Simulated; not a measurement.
# SiAs, PBE with spin-orbit coupling: a self-consistent calculation at fixed positions

Program: an electronic-structure code (development build), plane waves with its own PAW datasets. The cell is a known structure type with other elements put in, at an estimated volume. It was generated, and needn't be a real material.

## Input

Lengths are in Å, energies in eV and positions fractional. Keys for the starting density, mixing and convergence are left out.

```yaml
crystal:
  lattice:
    - [0.0, 2.654564, 2.654564]
    - [2.654564, 0.0, 2.654564]
    - [2.654564, 2.654564, 0.0]
  atoms:
    - { symbol: Si, position: [0.0, 0.0, 0.0] }
    - { symbol: As, position: [0.25, 0.25, 0.25] }
kpoints:
  mp_grid: { grid: [6, 6, 6], shift: [0.0, 0.0, 0.0] }
magnetization:
  noncollinear: true
  spin_orbit: true
scf:
  occupations: { method: gaussian, width: 0.1256 }
hamiltonian:
  pseudopotentials: { kind: paw_fr }
  xc: pbe
basis:
  ecutwfc: 420
```

## Result

- Free energy: -5491.0537 eV per cell, -2745.5268 eV per atom (its zero depends on the PAW datasets)
- Energy extrapolated to zero smearing: -5491.0460 eV per cell
- Valence electrons: 19
- k-points at the start of the run: 16
- Spin: spinor wavefunctions, with every site's spin moment under 0.01 μB

Electrons near each atom are the smooth valence density's integral over a sphere (radii in Å: Si 1.40, As 1.40). The spheres may overlap, only waves up to 11 Å⁻¹ are summed, and the values aren't ionic charges.

| Atom | Electrons |
|---|---|
| Si 1 | 3.74 |
| As 2 | 14.56 |

Long-wave Fourier components of the smooth valence density, as its integral over the cell times exp(-iG·r), in electrons:

| h k l | d, Å | Re | Im |
|---|---|---|---|
| 0 0 1 | 3.065 | 1.13 | -10.2 |
| 0 1 0 | 3.065 | 1.13 | -10.2 |
| 1 0 0 | 3.065 | 1.13 | -10.2 |
| 1 1 1 | 3.065 | 1.13 | 10.2 |
| 0 1 1 | 2.655 | -8.53 | 0.00 |
| 1 0 1 | 2.655 | -8.53 | 0.00 |
| 1 1 0 | 2.655 | -8.53 | 0.00 |
| 0 1 -1 | 1.877 | 6.65 | 0.00 |
| 1 0 -1 | 1.877 | 6.65 | 0.00 |
| 1 1 2 | 1.877 | 6.65 | 0.00 |
| 1 2 1 | 1.877 | 6.65 | 0.00 |
| 1 -1 0 | 1.877 | 6.65 | 0.00 |
| 2 1 1 | 1.877 | 6.65 | 0.00 |
| 0 1 2 | 1.601 | -0.22 | 5.47 |

This state isn't known to be the ground state.
